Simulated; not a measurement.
# Er2Co4, revPBE +U: a self-consistent calculation at fixed positions

Program: an electronic-structure code (development build), plane waves with its own PAW datasets. The cell is a known structure type with other elements put in, then strained and with its atoms displaced. It was generated, and needn't be a real material.

## Input

Lengths are in Å, energies in eV and positions fractional. Keys for the starting density, mixing and convergence are left out.

```yaml
crystal:
  lattice:
    - [0.00129, 3.493246, 3.494899]
    - [3.498434, -0.001059, 3.497248]
    - [3.507511, 3.504672, -0.010137]
  atoms:
    - { symbol: Er, position: [0.018681, 0.996083, 0.983654] }
    - { symbol: Er, position: [0.240735, 0.260785, 0.253294] }
    - { symbol: Co, position: [0.64815, 0.622324, 0.620562] }
    - { symbol: Co, position: [0.142048, 0.60249, 0.638056] }
    - { symbol: Co, position: [0.631946, 0.620719, 0.13106] }
    - { symbol: Co, position: [0.622579, 0.122351, 0.638843] }
kpoints:
  mp_grid: { grid: [5, 5, 5], shift: [0.5, 0.0, 0.0] }
magnetization:
  spin_polarized: false
scf:
  occupations: { method: cold, width: 0.0183 }
hamiltonian:
  pseudopotentials: { kind: paw }
  xc: revpbe
  hubbard:
    projectors: all-electron-ortho-atomic
    sites:
      - { species: Co, l: d, u_eff: 2.62 }
      - { species: Er, l: f, u_eff: 6.66 }
basis:
  ecutwfc: 420
```

## Result

- Free energy: -44694.2041 eV per cell, -7449.0340 eV per atom (its zero depends on the PAW datasets)
- Energy extrapolated to zero smearing: -44694.2041 eV per cell
- Valence electrons: 112
- k-points at the start of the run: 63
- Spin: not polarised

Electrons near each atom are the smooth valence density's integral over a sphere (radii in Å: Er 1.40, Co 1.39). The spheres may overlap, only waves up to 11 Å⁻¹ are summed, and the values aren't ionic charges.

| Atom | Electrons |
|---|---|
| Er 1 | 20.26 |
| Er 2 | 20.27 |
| Co 3 | 16.97 |
| Co 4 | 16.99 |
| Co 5 | 16.95 |
| Co 6 | 16.96 |

Eigenvalues of the Hubbard occupation matrices (for one spin):

- Er 1 4f: 0.00 0.98 0.98 0.98 0.99 0.99 0.99
- Er 2 4f: 0.00 0.98 0.98 0.98 0.99 0.99 0.99
- Co 3 3d: 0.69 0.70 0.86 0.86 0.88
- Co 4 3d: 0.69 0.70 0.86 0.87 0.87
- Co 5 3d: 0.68 0.70 0.86 0.87 0.88
- Co 6 3d: 0.69 0.70 0.86 0.86 0.88

Long-wave Fourier components of the smooth valence density, as its integral over the cell times exp(-iG·r), in electrons:

| h k l | d, Å | Re | Im |
|---|---|---|---|
| 0 0 1 | 4.054 | -2.40 | 5.82 |
| 0 1 0 | 4.040 | -5.84 | 1.72 |
| 1 1 1 | 4.039 | -3.14 | -2.33 |
| 1 0 0 | 4.037 | -1.45 | 1.70 |
| 0 1 1 | 3.502 | 2.47 | 3.46 |
| 1 1 0 | 3.501 | -2.95 | -1.23 |
| 1 0 1 | 3.499 | 1.11 | -0.99 |
| 0 1 -1 | 2.479 | 25.1 | -1.10 |
| 1 1 2 | 2.479 | 25.2 | -0.39 |
| 1 0 -1 | 2.479 | 24.8 | -2.21 |
| 1 2 1 | 2.473 | 25.3 | 1.33 |
| 1 -1 0 | 2.472 | 25.3 | -0.03 |
| 2 1 1 | 2.471 | 25.6 | 1.94 |
| 0 1 2 | 2.115 | 25.0 | 28.8 |

This state isn't known to be the ground state.
